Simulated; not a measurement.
# Br2N2Hf2, r2SCAN0: a self-consistent calculation at fixed positions

Program: an electronic-structure code (development build), plane waves with its own PAW datasets. The cell is strained, with displaced atoms. It was generated, and needn't be a real material.

## Input

Lengths are in Å, energies in eV and positions fractional. Keys for the starting density, mixing and convergence are left out.

```yaml
crystal:
  lattice:
    - [4.132963, 0.049463, 0.025418]
    - [0.042787, 3.601114, -0.024727]
    - [0.053373, -0.060025, 8.61919]
  atoms:
    - { symbol: Br, position: [0.228917, 0.243198, 0.345157] }
    - { symbol: Br, position: [0.755099, 0.748749, 0.660082] }
    - { symbol: "N", position: [0.251028, 0.258717, 0.960356] }
    - { symbol: "N", position: [0.736168, 0.738475, 0.038536] }
    - { symbol: Hf, position: [0.24709, 0.754529, 0.101567] }
    - { symbol: Hf, position: [0.735258, 0.257065, 0.90188] }
kpoints:
  mp_grid: { grid: [3, 3, 1], shift: [0, 0, 0] }
magnetization:
  spin_polarized: false
scf:
  occupations: { method: cold, width: 0.0528 }
hamiltonian:
  pseudopotentials: { kind: paw }
  xc: r2scan0
basis:
  ecutwfc: 500
```

## Result

The hybrid ran on the mesh above. Its free energy and density were then corrected to a 4×5×2 mesh, by adding the change that an r2SCAN run showed between the two meshes.

- Free energy: -37822.5584 eV per cell, -6303.7597 eV per atom (its zero depends on the PAW datasets)
- Valence electrons: 76
- k-points at the start of the run: 5
- Spin: not polarised

Electrons near each atom are the smooth valence density's integral over a sphere (radii in Å: Br 1.40, N 1.02, Hf 1.40). The spheres may overlap, only waves up to 11 Å⁻¹ are summed, and the values aren't ionic charges.

| Atom | Electrons |
|---|---|
| Br 1 | 6.15 |
| Br 2 | 6.16 |
| N 3 | 5.12 |
| N 4 | 5.13 |
| Hf 5 | 24.10 |
| Hf 6 | 24.17 |

Long-wave Fourier components of the smooth valence density, as its integral over the cell times exp(-iG·r), in electrons:

| h k l | d, Å | Re | Im |
|---|---|---|---|
| 0 0 1 | 8.618 | 41.9 | -0.27 |
| 0 0 2 | 4.309 | 16.9 | -0.10 |
| 1 0 0 | 4.132 | -1.21 | -0.05 |
| 1 0 1 | 3.744 | -29.4 | -1.24 |
| 1 0 -1 | 3.708 | 25.4 | 1.76 |
| 0 1 0 | 3.600 | -0.68 | 0.01 |
| 0 1 -1 | 3.339 | -18.4 | 0.78 |
| 0 1 1 | 3.305 | 16.8 | -1.05 |
| 1 0 2 | 3.001 | -25.3 | -0.89 |
| 1 0 -2 | 2.964 | 23.3 | 1.94 |
| 0 0 3 | 2.873 | 0.17 | 0.13 |
| 0 1 -2 | 2.782 | -39.5 | 0.19 |
| 1 1 0 | 2.747 | 21.2 | -0.07 |
| 0 1 2 | 2.744 | 37.9 | -1.78 |

This state isn't known to be the ground state.
